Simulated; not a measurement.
# Tb2P2, PBE +U: a self-consistent calculation at fixed positions

Program: an electronic-structure code (development build), plane waves with its own PAW datasets. The cell is a known structure type with other elements put in, at an estimated volume. It was generated, and needn't be a real material.

## Input

Lengths are in Å, energies in eV and positions fractional. Keys for the starting density, mixing and convergence are left out.

```yaml
crystal:
  lattice:
    - [5.62537174, 2.81268587, 2.81268587]
    - [2.81268587, 5.62537174, 2.81268587]
    - [2.81268587, 2.81268587, 5.62537174]
  atoms:
    - { symbol: Tb, position: [0.0, 0.0, 0.0], spin: 6.0 }
    - { symbol: Tb, position: [0.5, 0.5, 0.5], spin: -6.0 }
    - { symbol: P, position: [0.25, 0.25, 0.25] }
    - { symbol: P, position: [0.75, 0.75, 0.75] }
kpoints:
  mp_grid: { grid: [5, 5, 5], shift: [0.0, 0.0, 0.0] }
magnetization:
  spin_polarized: true
scf:
  occupations: { method: fermi_dirac, width: 0.0858 }
hamiltonian:
  pseudopotentials: { kind: paw }
  xc: pbe
  hubbard:
    projectors: all-electron-ortho-atomic
    sites: [{ species: Tb, l: f, u_eff: 5.48 }]
basis:
  ecutwfc: 420
```

## Result

- Free energy: -21404.5285 eV per cell, -5351.1321 eV per atom (its zero depends on the PAW datasets)
- Energy extrapolated to zero smearing: -21404.5226 eV per cell
- Valence electrons: 48
- k-points at the start of the run: 19
- Spin: collinear
- Total spin moment of the cell: about 0.0 μB

Electrons near each atom are the smooth valence density's integral over a sphere (radii in Å: Tb 1.40, P 1.39). The spheres may overlap, only waves up to 11 Å⁻¹ are summed, and the values aren't ionic charges. The spin moments are the program's own, from other spheres that don't overlap.

| Atom | Electrons | Spin moment, μB |
|---|---|---|
| Tb 1 | 16.74 | 6.01 |
| Tb 2 | 16.74 | -6.01 |
| P 3 | 4.68 | 0.00 |
| P 4 | 4.68 | 0.00 |

Long-wave Fourier components of the smooth valence density, as its integral over the cell times exp(-iG·r), in electrons:

| h k l | d, Å | Re | Im |
|---|---|---|---|
| 0 1 1 | 3.248 | 20.0 | 0.00 |
| 1 0 1 | 3.248 | 20.0 | 0.00 |
| 1 1 0 | 3.248 | 20.0 | 0.00 |
| 2 2 2 | 3.248 | 20.0 | 0.00 |
| 1 1 2 | 2.813 | 24.9 | 0.00 |
| 1 2 1 | 2.813 | 24.9 | 0.00 |
| 2 1 1 | 2.813 | 24.9 | 0.00 |
| 0 1 -1 | 1.989 | 15.6 | 0.00 |
| 1 0 -1 | 1.989 | 15.6 | 0.00 |
| 1 -1 0 | 1.989 | 15.6 | 0.00 |
| 2 3 3 | 1.989 | 15.6 | 0.00 |
| 3 2 3 | 1.989 | 15.6 | 0.00 |
| 3 3 2 | 1.989 | 15.6 | 0.00 |
| 1 2 3 | 1.696 | 12.0 | 0.00 |

This state isn't known to be the ground state. An open f shell has many self-consistent states, and a run often ends in a higher one.
